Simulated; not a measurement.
# NaF, PBE: a self-consistent calculation at fixed positions

Program: an electronic-structure code (development build), plane waves with its own PAW datasets. The cell matches entry 1011141 of the Crystallography Open Database, at 1.009 times its volume per atom.

## Input

Lengths are in Å, energies in eV and positions fractional. Keys for the starting density, mixing and convergence are left out.

```yaml
crystal:
  lattice:
    - [0.0, 2.313616, 2.313616]
    - [2.313616, 0.0, 2.313616]
    - [2.313616, 2.313616, 0.0]
  atoms:
    - { symbol: Na, position: [0.0, 0.0, 0.0] }
    - { symbol: F, position: [0.5, 0.5, 0.5] }
kpoints:
  mp_grid: { grid: [7, 7, 7], shift: [0.0, 0.0, 0.0] }
magnetization:
  spin_polarized: false
scf:
  occupations: { method: fermi_dirac, width: 0.0893 }
  lower_state_search: "off"
hamiltonian:
  pseudopotentials: { kind: paw }
  xc: pbe
basis:
  ecutwfc: 420
```

## Result

- Free energy: -2297.4226 eV per cell, -1148.7113 eV per atom (its zero depends on the PAW datasets)
- Energy extrapolated to zero smearing: -2297.4226 eV per cell
- Valence electrons: 16
- k-points at the start of the run: 20
- Spin: not polarised

Electrons near each atom are the smooth valence density's integral over a sphere (radii in Å: Na 1.40, F 0.96). The spheres may overlap, only waves up to 11 Å⁻¹ are summed, and the values aren't ionic charges.

| Atom | Electrons |
|---|---|
| Na 1 | 8.46 |
| F 2 | 6.73 |

Long-wave Fourier components of the smooth valence density, as its integral over the cell times exp(-iG·r), in electrons:

| h k l | d, Å | Re | Im |
|---|---|---|---|
| 0 0 1 | 2.671 | 1.16 | 0.00 |
| 0 1 0 | 2.671 | 1.16 | 0.00 |
| 1 0 0 | 2.671 | 1.16 | 0.00 |
| 1 1 1 | 2.671 | 1.16 | 0.00 |
| 0 1 1 | 2.314 | 10.5 | 0.00 |
| 1 0 1 | 2.314 | 10.5 | 0.00 |
| 1 1 0 | 2.314 | 10.5 | 0.00 |
| 1 2 1 | 1.636 | 7.47 | 0.00 |
| 2 1 1 | 1.636 | 7.47 | 0.00 |
| 0 1 -1 | 1.636 | 7.47 | 0.00 |
| 1 0 -1 | 1.636 | 7.47 | 0.00 |
| 1 1 2 | 1.636 | 7.47 | 0.00 |
| 1 -1 0 | 1.636 | 7.47 | 0.00 |
| 0 1 2 | 1.395 | 1.31 | 0.00 |

This state isn't known to be the ground state.
